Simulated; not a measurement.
# WCl6, r2SCAN: a self-consistent calculation at fixed positions

Program: an electronic-structure code (development build), plane waves with its own PAW datasets. The cell is strained, with displaced atoms. It was generated, and needn't be a real material.

## Input

Lengths are in Å, energies in eV and positions fractional. Keys for the starting density, mixing and convergence are left out.

```yaml
crystal:
  lattice:
    - [3.022739, 5.149296, 0.177425]
    - [-2.997973, 5.134998, 0.018824]
    - [-2.861383, 1.810374, 5.491068]
  atoms:
    - { symbol: W, position: [0.008368, 0.002834, 0.997584] }
    - { symbol: Cl, position: [0.368532, 0.852636, 0.231238] }
    - { symbol: Cl, position: [0.780593, 0.141003, 0.239392] }
    - { symbol: Cl, position: [0.078198, 0.542045, 0.242873] }
    - { symbol: Cl, position: [0.628463, 0.153687, 0.759743] }
    - { symbol: Cl, position: [0.217186, 0.872969, 0.75911] }
    - { symbol: Cl, position: [0.924479, 0.454845, 0.756284] }
kpoints:
  mp_grid: { grid: [4, 4, 3], shift: [0.5, 0.5, 0.0] }
magnetization:
  spin_polarized: false
scf:
  occupations: { method: fermi_dirac, width: 0.082 }
  lower_state_search: "off"
hamiltonian:
  pseudopotentials: { kind: paw }
  xc: r2scan
basis:
  ecutwfc: 500
```

## Result

- Free energy: -16904.9978 eV per cell, -2414.9997 eV per atom (its zero depends on the PAW datasets)
- Energy extrapolated to zero smearing: -16904.9978 eV per cell
- Valence electrons: 56
- k-points at the start of the run: 24
- Spin: not polarised

Electrons near each atom are the smooth valence density's integral over a sphere (radii in Å: W 1.40, Cl 1.28). The spheres may overlap, only waves up to 11 Å⁻¹ are summed, and the values aren't ionic charges.

| Atom | Electrons |
|---|---|
| W 1 | 13.02 |
| Cl 2 | 6.32 |
| Cl 3 | 6.32 |
| Cl 4 | 6.30 |
| Cl 5 | 6.27 |
| Cl 6 | 6.38 |
| Cl 7 | 6.35 |

Long-wave Fourier components of the smooth valence density, as its integral over the cell times exp(-iG·r), in electrons:

| h k l | d, Å | Re | Im |
|---|---|---|---|
| 0 0 1 | 5.529 | 13.3 | 0.18 |
| 1 0 0 | 5.054 | 14.9 | -0.64 |
| 0 1 1 | 4.911 | 14.7 | 0.41 |
| 1 1 0 | 4.858 | 13.8 | -1.02 |
| 0 1 0 | 4.448 | 12.8 | -0.75 |
| 1 1 1 | 4.444 | 12.4 | -0.89 |
| 1 0 -1 | 4.283 | 11.6 | -0.80 |
| 1 0 1 | 3.348 | 6.10 | -0.49 |
| 0 1 2 | 3.198 | 6.02 | 0.34 |
| 1 1 -1 | 3.170 | 6.17 | -0.82 |
| 1 -1 -1 | 3.007 | -1.87 | -0.62 |
| 2 1 0 | 2.981 | -3.20 | -0.83 |
| 1 2 1 | 2.973 | -2.63 | -0.49 |
| 1 1 2 | 2.836 | 4.21 | -0.24 |

This state isn't known to be the ground state.
